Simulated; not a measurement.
# BaTaO3, PBE0: a self-consistent calculation at fixed positions

Program: an electronic-structure code (development build), plane waves with its own PAW datasets. The cell is a known structure type with other elements put in, then strained and with its atoms displaced. It was generated, and needn't be a real material.

## Input

Lengths are in Å, energies in eV and positions fractional. Keys for the starting density, mixing and convergence are left out.

```yaml
crystal:
  lattice:
    - [4.230333, 0.038789, -0.014838]
    - [0.038789, 4.16706, -0.036669]
    - [-0.014838, -0.036669, 4.084924]
  atoms:
    - { symbol: Ba, position: [0.492718, 0.532073, 0.514638] }
    - { symbol: Ta, position: [0.994227, 0.006232, 0.983195] }
    - { symbol: O, position: [0.021257, 0.002099, 0.495943] }
    - { symbol: O, position: [0.523804, 0.973302, 0.99408] }
    - { symbol: O, position: [0.029207, 0.513494, 0.010333] }
kpoints:
  mp_grid: { grid: [3, 3, 3], shift: [0, 0, 0] }
magnetization:
  spin_polarized: false
scf:
  occupations: { method: fermi_dirac, width: 0.0106 }
hamiltonian:
  pseudopotentials: { kind: paw }
  xc: pbe0
basis:
  ecutwfc: 420
```

## Result

The hybrid ran on the mesh above. Its free energy and density were then corrected to a 4×4×5 mesh, by adding the change that a PBE run showed between the two meshes.

- Free energy: -17592.0760 eV per cell, -3518.4152 eV per atom (its zero depends on the PAW datasets)
- Valence electrons: 41
- k-points at the start of the run: 14
- Spin: not polarised

Electrons near each atom are the smooth valence density's integral over a sphere (radii in Å: Ba 1.40, Ta 1.40, O 0.95). The spheres may overlap, only waves up to 11 Å⁻¹ are summed, and the values aren't ionic charges.

| Atom | Electrons |
|---|---|
| Ba 1 | 7.39 |
| Ta 2 | 11.49 |
| O 3 | 5.78 |
| O 4 | 5.75 |
| O 5 | 5.74 |

Long-wave Fourier components of the smooth valence density, as its integral over the cell times exp(-iG·r), in electrons:

| h k l | d, Å | Re | Im |
|---|---|---|---|
| 1 0 0 | 4.230 | 8.41 | -0.82 |
| 0 1 0 | 4.166 | 8.48 | 2.03 |
| 0 0 1 | 4.084 | 8.39 | 1.12 |
| 1 1 0 | 2.996 | 5.37 | -0.07 |
| 1 0 -1 | 2.948 | 5.18 | 1.04 |
| 0 1 -1 | 2.943 | 5.01 | -0.42 |
| 1 -1 0 | 2.941 | 5.19 | 2.60 |
| 1 0 1 | 2.928 | 4.91 | 0.64 |
| 0 1 1 | 2.891 | 4.69 | 1.01 |
| 1 1 -1 | 2.436 | -8.62 | 1.13 |
| 1 1 1 | 2.396 | -8.30 | 2.49 |
| 1 -1 1 | 2.396 | -8.40 | 2.60 |
| 1 -1 -1 | 2.378 | -8.12 | 1.19 |
| 2 0 0 | 2.115 | 14.5 | -2.63 |

This state isn't known to be the ground state.
